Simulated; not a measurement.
# Ni4Na4Li4Hg3S3, PBE: a self-consistent calculation at fixed positions

Program: an electronic-structure code (development build), plane waves with its own PAW datasets. The cell is a stack of two films. It was generated, and needn't be a real material.

## Input

Lengths are in Å, energies in eV and positions fractional. Keys for the starting density, mixing and convergence are left out.

```yaml
crystal:
  lattice:
    - [4.307484, -0.095549, 0.110274]
    - [-1.328245, 9.836516, 0.00746]
    - [0.24126, 0.03152, 8.8455]
  atoms:
    - { symbol: Ni, position: [0.673009, 0.108596, 0.079436] }
    - { symbol: Ni, position: [0.167171, 0.375183, 0.34459] }
    - { symbol: Ni, position: [0.661296, 0.72367, 0.193378] }
    - { symbol: Ni, position: [0.139376, 0.998407, 0.457832] }
    - { symbol: Na, position: [0.662982, 0.382079, 0.115917] }
    - { symbol: Na, position: [0.155799, 0.895336, 0.100108] }
    - { symbol: Na, position: [0.631889, 0.205168, 0.442276] }
    - { symbol: Na, position: [0.141436, 0.724643, 0.43143] }
    - { symbol: Li, position: [0.647181, 0.524631, 0.394034] }
    - { symbol: Li, position: [0.160053, 0.162595, 0.220851] }
    - { symbol: Li, position: [0.644995, 0.940327, 0.303171] }
    - { symbol: Li, position: [0.131793, 0.582045, 0.134561] }
    - { symbol: Hg, position: [0.16523, 0.10457, 0.667253] }
    - { symbol: Hg, position: [0.449035, 0.77374, 0.671659] }
    - { symbol: Hg, position: [0.797389, 0.452936, 0.678363] }
    - { symbol: S, position: [0.345594, 0.542738, 0.870561] }
    - { symbol: S, position: [0.673772, 0.213038, 0.872779] }
    - { symbol: S, position: [0.018539, 0.877863, 0.864374] }
kpoints:
  mp_grid: { grid: [4, 2, 2], shift: [0.0, 0.0, 0.5] }
magnetization:
  spin_polarized: false
scf:
  occupations: { method: fermi_dirac }
  lower_state_search: "off"
hamiltonian:
  pseudopotentials: { kind: paw }
  xc: pbe
basis:
  ecutwfc: 420
```

## Result

- Free energy: -74263.2366 eV per cell, -4125.7354 eV per atom (its zero depends on the PAW datasets)
- Energy extrapolated to zero smearing: -74262.9523 eV per cell
- Valence electrons: 198
- k-points at the start of the run: 8
- Spin: not polarised

Electrons near each atom are the smooth valence density's integral over a sphere (radii in Å: Ni 1.38, Na 1.40, Li 1.40, Hg 1.40, S 1.32). The spheres may overlap, only waves up to 11 Å⁻¹ are summed, and the values aren't ionic charges.

| Atom | Electrons |
|---|---|
| Ni 1 | 17.50 |
| Ni 2 | 17.23 |
| Ni 3 | 17.21 |
| Ni 4 | 17.72 |
| Na 5 | 8.37 |
| Na 6 | 8.68 |
| Na 7 | 8.41 |
| Na 8 | 8.45 |
| Li 9 | 2.71 |
| Li 10 | 2.84 |
| Li 11 | 2.84 |
| Li 12 | 2.68 |
| Hg 13 | 18.73 |
| Hg 14 | 18.46 |
| Hg 15 | 18.45 |
| S 16 | 5.09 |
| S 17 | 5.26 |
| S 18 | 5.14 |

Long-wave Fourier components of the smooth valence density, as its integral over the cell times exp(-iG·r), in electrons:

| h k l | d, Å | Re | Im |
|---|---|---|---|
| 0 1 0 | 9.804 | 15.8 | -4.24 |
| 0 0 1 | 8.836 | -23.5 | -7.92 |
| 0 1 1 | 6.593 | -1.42 | 2.54 |
| 0 1 -1 | 6.535 | 0.81 | 1.24 |
| 0 2 0 | 4.902 | -0.89 | -0.73 |
| 0 0 2 | 4.418 | -13.1 | -30.9 |
| 0 2 1 | 4.303 | 1.20 | 4.40 |
| 0 2 -1 | 4.271 | -11.5 | -18.0 |
| 1 0 0 | 4.251 | -0.30 | -2.34 |
| 1 -1 0 | 4.143 | -1.30 | -10.6 |
| 0 1 2 | 4.042 | 37.0 | -23.0 |
| 0 1 -2 | 4.014 | 15.3 | -1.81 |
| 1 0 1 | 3.914 | -11.2 | 33.7 |
| 1 -1 1 | 3.823 | 1.13 | -0.32 |

This state isn't known to be the ground state.
